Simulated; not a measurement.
# La2Si3Bi2, a composed functional: a self-consistent calculation at fixed positions

Program: an electronic-structure code (development build), plane waves with its own PAW datasets. The cell is a crystal's, with a point defect. It was generated, and needn't be a real material.

## Input

Lengths are in Å, energies in eV and positions fractional. Keys for the starting density, mixing and convergence are left out.

```yaml
crystal:
  lattice:
    - [2.215782, 3.847181, -0.008315]
    - [-2.254182, 3.86935, 0.000696]
    - [-0.024559, -0.01199, 12.144592]
  atoms:
    - { symbol: La, position: [0.012049, 0.012235, 0.193617] }
    - { symbol: La, position: [0.017866, 0.982684, 0.82474] }
    - { symbol: Si, position: [0.351531, 0.310734, 0.991906] }
    - { symbol: Si, position: [0.679112, 0.669249, 0.002058] }
    - { symbol: Si, position: [0.327527, 0.338331, 0.361327] }
    - { symbol: Bi, position: [0.339398, 0.328058, 0.582668] }
    - { symbol: Bi, position: [0.660061, 0.63458, 0.418698] }
kpoints:
  mp_grid: { grid: [5, 5, 2], shift: [0.0, 0.0, 0.5] }
magnetization:
  spin_polarized: false
scf:
  occupations: { method: fermi_dirac }
  lower_state_search: "off"
hamiltonian:
  pseudopotentials: { kind: paw }
  xc:
    exchange: { pbe: { weight: 1.0, kappa: 0.604, mu: 0.202 } }
    correlation: { pbe: { weight: 1.0, beta: 0.0461 } }
basis:
  ecutwfc: 420
```

## Result

- Free energy: -39126.2380 eV per cell, -5589.4626 eV per atom (its zero depends on the PAW datasets)
- Energy extrapolated to zero smearing: -39126.1356 eV per cell
- Valence electrons: 64
- k-points at the start of the run: 25
- Spin: not polarised

Electrons near each atom are the smooth valence density's integral over a sphere (radii in Å: La 1.40, Si 1.40, Bi 1.40). The spheres may overlap, only waves up to 11 Å⁻¹ are summed, and the values aren't ionic charges.

| Atom | Electrons |
|---|---|
| La 1 | 8.15 |
| La 2 | 8.13 |
| Si 3 | 3.18 |
| Si 4 | 3.18 |
| Si 5 | 3.43 |
| Bi 6 | 12.86 |
| Bi 7 | 13.00 |

Long-wave Fourier components of the smooth valence density, as its integral over the cell times exp(-iG·r), in electrons:

| h k l | d, Å | Re | Im |
|---|---|---|---|
| 0 0 1 | 12.145 | -11.7 | -3.06 |
| 0 0 2 | 6.072 | 7.26 | 4.23 |
| 0 0 3 | 4.048 | -5.94 | 1.42 |
| 0 1 0 | 3.885 | -2.55 | -2.88 |
| 1 1 0 | 3.858 | 0.54 | -0.08 |
| 1 0 0 | 3.851 | -2.14 | -2.57 |
| 0 1 1 | 3.703 | 18.6 | 3.30 |
| 0 1 -1 | 3.697 | 7.11 | 0.78 |
| 1 1 -1 | 3.679 | 17.6 | 0.24 |
| 1 0 -1 | 3.676 | 4.86 | 0.46 |
| 1 1 1 | 3.675 | 1.00 | -1.02 |
| 1 0 1 | 3.666 | 18.8 | 0.97 |
| 0 1 2 | 3.276 | -23.5 | -1.74 |
| 0 1 -2 | 3.268 | -0.74 | 1.08 |

This state isn't known to be the ground state.
